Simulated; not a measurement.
# Se6Cl2Ag2O4, r2SCAN: a self-consistent calculation at fixed positions

Program: an electronic-structure code (development build), plane waves with its own PAW datasets. The cell is a known structure type with other elements put in, then strained and with its atoms displaced. It was generated, and needn't be a real material.

## Input

Lengths are in Å, energies in eV and positions fractional. Keys for the starting density, mixing and convergence are left out.

```yaml
crystal:
  lattice:
    - [7.279518, 0.378183, 0.001841]
    - [0.194774, 3.74457, 0.076544]
    - [-2.486016, 0.071947, 9.893358]
  atoms:
    - { symbol: Se, position: [0.025826, 0.222493, 0.138683] }
    - { symbol: Se, position: [0.961704, 0.720275, 0.83221] }
    - { symbol: Se, position: [0.189081, 0.263357, 0.683632] }
    - { symbol: Se, position: [0.808176, 0.766839, 0.351804] }
    - { symbol: Cl, position: [0.588778, 0.220827, 0.895695] }
    - { symbol: Cl, position: [0.402745, 0.782241, 0.098004] }
    - { symbol: Ag, position: [0.061589, 0.274486, 0.40033] }
    - { symbol: Ag, position: [0.944549, 0.741618, 0.573687] }
    - { symbol: Se, position: [0.70313, 0.249404, 0.593984] }
    - { symbol: Se, position: [0.294423, 0.732636, 0.413566] }
    - { symbol: O, position: [0.532065, 0.225193, 0.353686] }
    - { symbol: O, position: [0.465161, 0.727717, 0.66153] }
    - { symbol: O, position: [0.197794, 0.29304, 0.924338] }
    - { symbol: O, position: [0.844984, 0.714941, 0.070029] }
kpoints:
  mp_grid: { grid: [3, 5, 2], shift: [0.0, 0.0, 0.5] }
magnetization:
  spin_polarized: false
scf:
  occupations: { method: gaussian, width: 0.0513 }
  lower_state_search: "off"
hamiltonian:
  pseudopotentials: { kind: paw }
  xc: r2scan
basis:
  ecutwfc: 500
```

## Result

- Free energy: -52495.7051 eV per cell, -3749.6932 eV per atom (its zero depends on the PAW datasets)
- Energy extrapolated to zero smearing: -52495.6983 eV per cell
- Valence electrons: 172
- k-points at the start of the run: 15
- Spin: not polarised

Electrons near each atom are the smooth valence density's integral over a sphere (radii in Å: Se 1.40, Cl 1.28, Ag 1.40, O 0.95). The spheres may overlap, only waves up to 11 Å⁻¹ are summed, and the values aren't ionic charges.

| Atom | Electrons |
|---|---|
| Se 1 | 14.51 |
| Se 2 | 14.57 |
| Se 3 | 14.70 |
| Se 4 | 15.03 |
| Cl 5 | 5.95 |
| Cl 6 | 5.94 |
| Ag 7 | 18.37 |
| Ag 8 | 18.56 |
| Se 9 | 14.63 |
| Se 10 | 14.71 |
| O 11 | 5.26 |
| O 12 | 5.24 |
| O 13 | 5.26 |
| O 14 | 5.29 |

Long-wave Fourier components of the smooth valence density, as its integral over the cell times exp(-iG·r), in electrons:

| h k l | d, Å | Re | Im |
|---|---|---|---|
| 0 0 1 | 9.888 | -40.1 | 2.09 |
| 1 0 0 | 7.028 | 46.8 | -0.49 |
| 1 0 -1 | 6.536 | -6.56 | -1.53 |
| 1 0 1 | 5.161 | -6.71 | -3.97 |
| 0 0 2 | 4.944 | 9.84 | 3.96 |
| 1 0 -2 | 4.612 | -6.11 | 3.50 |
| 0 1 0 | 3.727 | -4.73 | 0.17 |
| 1 0 2 | 3.644 | 7.68 | 3.10 |
| 2 0 -1 | 3.602 | 4.80 | 2.54 |
| 0 1 1 | 3.535 | 3.24 | -10.0 |
| 2 0 0 | 3.514 | 11.6 | 2.19 |
| 1 1 0 | 3.454 | -20.1 | 4.90 |
| 0 1 -1 | 3.442 | 1.72 | 0.10 |
| 1 1 -1 | 3.349 | 15.2 | -3.04 |

This state isn't known to be the ground state.
